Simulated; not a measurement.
# Cu4Sb2, PBEsol: a self-consistent calculation at fixed positions

Program: an electronic-structure code (development build), plane waves with its own PAW datasets. The cell is strained, with displaced atoms. It was generated, and needn't be a real material.

## Input

Lengths are in Å, energies in eV and positions fractional. Keys for the starting density, mixing and convergence are left out.

```yaml
crystal:
  lattice:
    - [4.088737, -0.009339, 0.03006]
    - [-0.009339, 4.050837, -0.075564]
    - [0.045866, -0.115295, 6.355976]
  atoms:
    - { symbol: Cu, position: [0.010054, 0.995515, 0.994252] }
    - { symbol: Cu, position: [0.499742, 0.494221, 0.002542] }
    - { symbol: Cu, position: [0.991957, 0.495699, 0.260417] }
    - { symbol: Cu, position: [0.503166, 0.012353, 0.730462] }
    - { symbol: Sb, position: [0.004065, 0.506655, 0.706004] }
    - { symbol: Sb, position: [0.510876, 0.0018, 0.302518] }
kpoints:
  mp_grid: { grid: [5, 5, 3], shift: [0.0, 0.0, 0.5] }
magnetization:
  spin_polarized: false
scf:
  occupations: { method: fermi_dirac }
  lower_state_search: "off"
hamiltonian:
  pseudopotentials: { kind: paw }
  xc: pbesol
basis:
  ecutwfc: 420
```

## Result

- Free energy: -39170.8834 eV per cell, -6528.4806 eV per atom (its zero depends on the PAW datasets)
- Energy extrapolated to zero smearing: -39170.8593 eV per cell
- Valence electrons: 106
- k-points at the start of the run: 38
- Spin: not polarised

Electrons near each atom are the smooth valence density's integral over a sphere (radii in Å: Cu 1.40, Sb 1.40). The spheres may overlap, only waves up to 11 Å⁻¹ are summed, and the values aren't ionic charges.

| Atom | Electrons |
|---|---|
| Cu 1 | 18.54 |
| Cu 2 | 18.53 |
| Cu 3 | 18.46 |
| Cu 4 | 18.47 |
| Sb 5 | 13.04 |
| Sb 6 | 13.02 |

Long-wave Fourier components of the smooth valence density, as its integral over the cell times exp(-iG·r), in electrons:

| h k l | d, Å | Re | Im |
|---|---|---|---|
| 0 0 1 | 6.352 | 24.4 | 0.47 |
| 1 0 0 | 4.088 | -0.03 | 0.56 |
| 0 1 0 | 4.049 | -0.03 | -1.51 |
| 0 1 -1 | 3.473 | -1.64 | -12.7 |
| 1 0 1 | 3.461 | 2.74 | -12.3 |
| 1 0 -1 | 3.416 | -0.05 | 9.89 |
| 0 1 1 | 3.359 | -1.12 | 12.7 |
| 0 0 2 | 3.176 | -14.7 | -0.27 |
| 1 -1 0 | 2.883 | -17.1 | -2.63 |
| 1 1 0 | 2.871 | -16.9 | 1.57 |
| 1 -1 1 | 2.662 | 35.7 | -1.50 |
| 1 1 -1 | 2.632 | 36.7 | -0.63 |
| 1 1 1 | 2.601 | 31.9 | -0.15 |
| 1 -1 -1 | 2.590 | 33.0 | -1.93 |

This state isn't known to be the ground state.
